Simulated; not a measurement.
# LiS2Rb2, r2SCAN: a self-consistent calculation at fixed positions

Program: an electronic-structure code (development build), plane waves with its own PAW datasets. The cell is a crystal's, with a point defect. It was generated, and needn't be a real material.

## Input

Lengths are in Å, energies in eV and positions fractional. Keys for the starting density, mixing and convergence are left out.

```yaml
crystal:
  lattice:
    - [4.349371, -0.022973, -0.076379]
    - [-0.022973, 4.517247, -0.087385]
    - [-0.125255, -0.143304, 7.301685]
  atoms:
    - { symbol: Li, position: [0.493443, 0.507329, 0.993041] }
    - { symbol: S, position: [0.007856, 0.50046, 0.178995] }
    - { symbol: S, position: [0.515576, 0.007271, 0.816641] }
    - { symbol: Rb, position: [0.994796, 0.495312, 0.640078] }
    - { symbol: Rb, position: [0.499563, 0.994741, 0.3449] }
kpoints:
  mp_grid: { grid: [4, 4, 3], shift: [0.5, 0.5, 0.0] }
magnetization:
  spin_polarized: false
scf:
  occupations: { method: fermi_dirac }
hamiltonian:
  pseudopotentials: { kind: paw }
  xc: r2scan
basis:
  ecutwfc: 500
```

## Result

- Free energy: -8577.4216 eV per cell, -1715.4843 eV per atom (its zero depends on the PAW datasets)
- Energy extrapolated to zero smearing: -8577.3256 eV per cell
- Valence electrons: 33
- k-points at the start of the run: 24
- Spin: not polarised

Electrons near each atom are the smooth valence density's integral over a sphere (radii in Å: Li 1.40, S 1.32, Rb 1.40). The spheres may overlap, only waves up to 11 Å⁻¹ are summed, and the values aren't ionic charges.

| Atom | Electrons |
|---|---|
| Li 1 | 2.64 |
| S 2 | 5.18 |
| S 3 | 5.16 |
| Rb 4 | 7.48 |
| Rb 5 | 7.48 |

Long-wave Fourier components of the smooth valence density, as its integral over the cell times exp(-iG·r), in electrons:

| h k l | d, Å | Re | Im |
|---|---|---|---|
| 0 0 1 | 7.294 | -1.85 | -0.27 |
| 0 1 0 | 4.514 | -2.20 | -0.07 |
| 1 0 0 | 4.347 | -2.14 | 0.29 |
| 0 1 -1 | 3.908 | -2.19 | 1.84 |
| 1 0 -1 | 3.793 | -1.67 | -1.79 |
| 0 1 1 | 3.773 | -1.29 | -1.76 |
| 1 0 1 | 3.678 | -2.91 | 1.53 |
| 0 0 2 | 3.647 | -5.56 | -0.24 |
| 1 -1 0 | 3.149 | -12.8 | 0.56 |
| 1 1 0 | 3.114 | -12.5 | 0.13 |
| 1 1 -1 | 2.919 | 4.80 | 0.13 |
| 1 -1 1 | 2.893 | 4.73 | 0.45 |
| 0 1 -2 | 2.893 | -2.41 | -11.0 |
| 1 -1 -1 | 2.889 | 4.55 | -0.11 |

This state isn't known to be the ground state.
